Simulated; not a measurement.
# Li2P2S5, PBE: a self-consistent calculation at fixed positions

Program: an electronic-structure code (development build), plane waves with its own PAW datasets. The cell is a crystal's, with a point defect. It was generated, and needn't be a real material.

## Input

Lengths are in Å, energies in eV and positions fractional. Keys for the starting density, mixing and convergence are left out.

```yaml
crystal:
  lattice:
    - [5.559874, 3.525923, 0.018866]
    - [5.538556, -3.492105, 0.045831]
    - [3.759035, 0.031974, -5.300829]
  atoms:
    - { symbol: Li, position: [0.241581, 0.765307, 0.998468] }
    - { symbol: Li, position: [0.759954, 0.238393, 0.000483] }
    - { symbol: P, position: [0.151862, 0.15175, 0.418942] }
    - { symbol: P, position: [0.840851, 0.846266, 0.577571] }
    - { symbol: S, position: [0.77913, 0.221749, 0.507627] }
    - { symbol: S, position: [0.222336, 0.773302, 0.503112] }
    - { symbol: S, position: [0.200952, 0.191494, 0.676604] }
    - { symbol: S, position: [0.802217, 0.796377, 0.335835] }
    - { symbol: S, position: [0.678603, 0.681383, 0.942376] }
kpoints:
  mp_grid: { grid: [3, 3, 4], shift: [0.0, 0.5, 0.0] }
magnetization:
  spin_polarized: false
scf:
  occupations: { method: fermi_dirac }
  lower_state_search: "off"
hamiltonian:
  pseudopotentials: { kind: paw }
  xc: pbe
total_charge: -2
basis:
  ecutwfc: 420
```

## Result

- Free energy: -6424.8915 eV per cell, -713.8768 eV per atom (its zero depends on the PAW datasets)
- Energy extrapolated to zero smearing: -6424.8111 eV per cell
- Valence electrons: 48
- k-points at the start of the run: 19
- Spin: not polarised

Electrons near each atom are the smooth valence density's integral over a sphere (radii in Å: Li 1.40, P 1.39, S 1.32). The spheres may overlap, only waves up to 11 Å⁻¹ are summed, and the values aren't ionic charges.

| Atom | Electrons |
|---|---|
| Li 1 | 2.58 |
| Li 2 | 2.54 |
| P 3 | 5.25 |
| P 4 | 5.82 |
| S 5 | 5.63 |
| S 6 | 5.58 |
| S 7 | 5.59 |
| S 8 | 5.68 |
| S 9 | 5.58 |

Long-wave Fourier components of the smooth valence density, as its integral over the cell times exp(-iG·r), in electrons:

| h k l | d, Å | Re | Im |
|---|---|---|---|
| 1 0 0 | 5.556 | 6.96 | 4.26 |
| 0 1 0 | 5.554 | 7.21 | 4.43 |
| 0 0 1 | 5.322 | -11.0 | 2.06 |
| 1 1 1 | 5.250 | 1.46 | -4.40 |
| 1 0 1 | 4.791 | -4.34 | 2.65 |
| 0 1 1 | 4.745 | -3.92 | 3.03 |
| 1 1 0 | 4.545 | 1.03 | -3.67 |
| 1 -1 0 | 3.509 | 4.38 | -0.08 |
| 0 1 -1 | 3.315 | -7.38 | 2.59 |
| 1 0 -1 | 3.300 | -7.41 | 2.88 |
| 2 1 1 | 3.281 | 4.48 | 0.65 |
| 1 2 1 | 3.264 | 5.21 | 0.48 |
| 1 1 2 | 3.249 | 11.8 | -3.27 |
| 1 -1 1 | 2.940 | -1.66 | 0.71 |

This state isn't known to be the ground state.
